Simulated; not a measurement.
# NaBa7F16, r2SCAN: a self-consistent calculation at fixed positions

Program: an electronic-structure code (development build), plane waves with its own PAW datasets. The cell is a crystal's, with a point defect. It was generated, and needn't be a real material.

## Input

Lengths are in Å, energies in eV and positions fractional. Keys for the starting density, mixing and convergence are left out.

```yaml
crystal:
  lattice:
    - [0.0, 6.25356456, 6.25356456]
    - [6.25356456, 0.0, 6.25356456]
    - [6.25356456, 6.25356456, 0.0]
  atoms:
    - { symbol: Na, position: [0.0, 0.0, 0.0] }
    - { symbol: Ba, position: [0.0, 0.0, 0.5] }
    - { symbol: Ba, position: [0.0, 0.5, 0.0] }
    - { symbol: Ba, position: [0.0, 0.5, 0.5] }
    - { symbol: Ba, position: [0.5, 0.0, 0.0] }
    - { symbol: Ba, position: [0.5, 0.0, 0.5] }
    - { symbol: Ba, position: [0.5, 0.5, 0.0] }
    - { symbol: Ba, position: [0.5, 0.5, 0.5] }
    - { symbol: F, position: [0.130394232, 0.130394232, 0.130394232], spin: 0.125 }
    - { symbol: F, position: [0.130394232, 0.130394232, 0.608817303], spin: 0.125 }
    - { symbol: F, position: [0.130394232, 0.608817303, 0.130394232], spin: 0.125 }
    - { symbol: F, position: [0.125, 0.625, 0.625] }
    - { symbol: F, position: [0.608817303, 0.130394232, 0.130394232], spin: 0.125 }
    - { symbol: F, position: [0.625, 0.125, 0.625] }
    - { symbol: F, position: [0.625, 0.625, 0.125] }
    - { symbol: F, position: [0.625, 0.625, 0.625] }
    - { symbol: F, position: [0.375, 0.375, 0.375] }
    - { symbol: F, position: [0.375, 0.375, 0.875] }
    - { symbol: F, position: [0.375, 0.875, 0.375] }
    - { symbol: F, position: [0.391182697, 0.869605768, 0.869605768], spin: 0.125 }
    - { symbol: F, position: [0.875, 0.375, 0.375] }
    - { symbol: F, position: [0.869605768, 0.391182697, 0.869605768], spin: 0.125 }
    - { symbol: F, position: [0.869605768, 0.869605768, 0.391182697], spin: 0.125 }
    - { symbol: F, position: [0.869605768, 0.869605768, 0.869605768], spin: 0.125 }
kpoints:
  mp_grid: { grid: [3, 3, 3], shift: [0.0, 0.0, 0.0] }
magnetization:
  spin_polarized: true
scf:
  occupations: { method: gaussian, width: 0.074 }
hamiltonian:
  pseudopotentials: { kind: paw }
  xc: r2scan
basis:
  ecutwfc: 500
```

## Result

- Free energy: -56241.8509 eV per cell, -2343.4105 eV per atom (its zero depends on the PAW datasets)
- Energy extrapolated to zero smearing: -56241.8166 eV per cell
- Valence electrons: 191
- k-points at the start of the run: 4
- Spin: collinear
- Total spin moment of the cell: about 1.0 μB

Electrons near each atom are the smooth valence density's integral over a sphere (radii in Å: Na 1.40, Ba 1.40, F 0.96). The spheres may overlap, only waves up to 11 Å⁻¹ are summed, and the values aren't ionic charges. The spin moments are the program's own, from other spheres that don't overlap.

| Atom | Electrons | Spin moment, μB |
|---|---|---|
| Na 1 | 8.06 | 0.00 |
| Ba 2 | 7.34 | 0.01 |
| Ba 3 | 7.34 | 0.01 |
| Ba 4 | 7.34 | 0.01 |
| Ba 5 | 7.34 | 0.01 |
| Ba 6 | 7.34 | 0.01 |
| Ba 7 | 7.34 | 0.01 |
| Ba 8 | 7.33 | 0.00 |
| F 9 | 6.69 | 0.10 |
| F 10 | 6.69 | 0.10 |
| F 11 | 6.69 | 0.10 |
| F 12 | 6.72 | 0.03 |
| F 13 | 6.69 | 0.10 |
| F 14 | 6.72 | 0.03 |
| F 15 | 6.72 | 0.03 |
| F 16 | 6.72 | 0.03 |
| F 17 | 6.72 | 0.03 |
| F 18 | 6.72 | 0.03 |
| F 19 | 6.72 | 0.03 |
| F 20 | 6.69 | 0.10 |
| F 21 | 6.72 | 0.03 |
| F 22 | 6.69 | 0.10 |
| F 23 | 6.69 | 0.10 |
| F 24 | 6.69 | 0.10 |

Long-wave Fourier components of the smooth valence density, as its integral over the cell times exp(-iG·r), in electrons:

| h k l | d, Å | Re | Im |
|---|---|---|---|
| 0 1 0 | 7.221 | -1.61 | 0.00 |
| 1 0 0 | 7.221 | -1.61 | 0.00 |
| 0 0 1 | 7.221 | -1.61 | 0.00 |
| 1 1 1 | 7.221 | -1.61 | 0.00 |
| 0 1 1 | 6.254 | -3.03 | 0.00 |
| 1 0 1 | 6.254 | -3.03 | 0.00 |
| 1 1 0 | 6.254 | -3.03 | 0.00 |
| 1 -1 0 | 4.422 | 1.98 | 0.00 |
| 0 1 -1 | 4.422 | 1.98 | 0.00 |
| 1 0 -1 | 4.422 | 1.98 | 0.00 |
| 1 2 1 | 4.422 | 1.98 | 0.00 |
| 2 1 1 | 4.422 | 1.98 | 0.00 |
| 1 1 2 | 4.422 | 1.98 | 0.00 |
| 0 2 1 | 3.771 | 1.96 | 0.00 |

This state isn't known to be the ground state.
